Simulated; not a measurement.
# Zn2H4, r2SCAN: a self-consistent calculation at fixed positions

Program: an electronic-structure code (development build), plane waves with its own PAW datasets. The cell is a known structure type with other elements put in, at an estimated volume. It was generated, and needn't be a real material.

## Input

Lengths are in Å, energies in eV and positions fractional. Keys for the starting density, mixing and convergence are left out.

```yaml
crystal:
  lattice:
    - [4.476916, 0.0, 0.0]
    - [0.0, 4.476916, 0.0]
    - [0.0, 0.0, 2.964296]
  atoms:
    - { symbol: Zn, position: [0.0, 0.0, 0.0] }
    - { symbol: Zn, position: [0.5, 0.5, 0.5] }
    - { symbol: H, position: [0.3051, 0.3051, 0.0] }
    - { symbol: H, position: [0.1949, 0.8051, 0.5] }
    - { symbol: H, position: [0.6949, 0.6949, 0.0] }
    - { symbol: H, position: [0.8051, 0.1949, 0.5] }
kpoints:
  mp_grid: { grid: [4, 4, 6], shift: [0.5, 0.5, 0.0] }
magnetization:
  spin_polarized: false
scf:
  occupations: { method: fermi_dirac }
  lower_state_search: "off"
hamiltonian:
  pseudopotentials: { kind: paw }
  xc: r2scan
basis:
  ecutwfc: 500
```

## Result

- Free energy: -6713.7685 eV per cell, -1118.9614 eV per atom (its zero depends on the PAW datasets)
- Energy extrapolated to zero smearing: -6713.7684 eV per cell
- Valence electrons: 28
- k-points at the start of the run: 12
- Spin: not polarised

Electrons near each atom are the smooth valence density's integral over a sphere (radii in Å: Zn 1.40, H 0.66). The spheres may overlap, only waves up to 11 Å⁻¹ are summed, and the values aren't ionic charges.

| Atom | Electrons |
|---|---|
| Zn 1 | 11.07 |
| Zn 2 | 11.07 |
| H 3 | 0.65 |
| H 4 | 0.65 |
| H 5 | 0.65 |
| H 6 | 0.65 |

Long-wave Fourier components of the smooth valence density, as the integral over the cell of the density times exp(-iG·r), in electrons:

| h k l | d, Å | Re | Im |
|---|---|---|---|
| 1 1 0 | 3.166 | 17.5 | 0.00 |
| 1 -1 0 | 3.166 | 17.5 | 0.00 |
| 0 1 1 | 2.472 | 14.1 | 0.00 |
| 0 1 -1 | 2.472 | 14.1 | 0.00 |
| 1 0 1 | 2.472 | 14.1 | 0.00 |
| 1 0 -1 | 2.472 | 14.1 | 0.00 |
| 0 2 0 | 2.239 | 12.4 | 0.00 |
| 2 0 0 | 2.239 | 12.4 | 0.00 |
| 1 1 1 | 2.164 | -1.86 | 0.00 |
| 1 1 -1 | 2.164 | -1.86 | 0.00 |
| 1 -1 1 | 2.164 | 1.86 | 0.00 |
| 1 -1 -1 | 2.164 | 1.86 | 0.00 |
| 1 2 0 | 2.002 | 1.11 | 0.00 |
| 1 -2 0 | 2.002 | -1.11 | 0.00 |

This state isn't known to be the ground state.
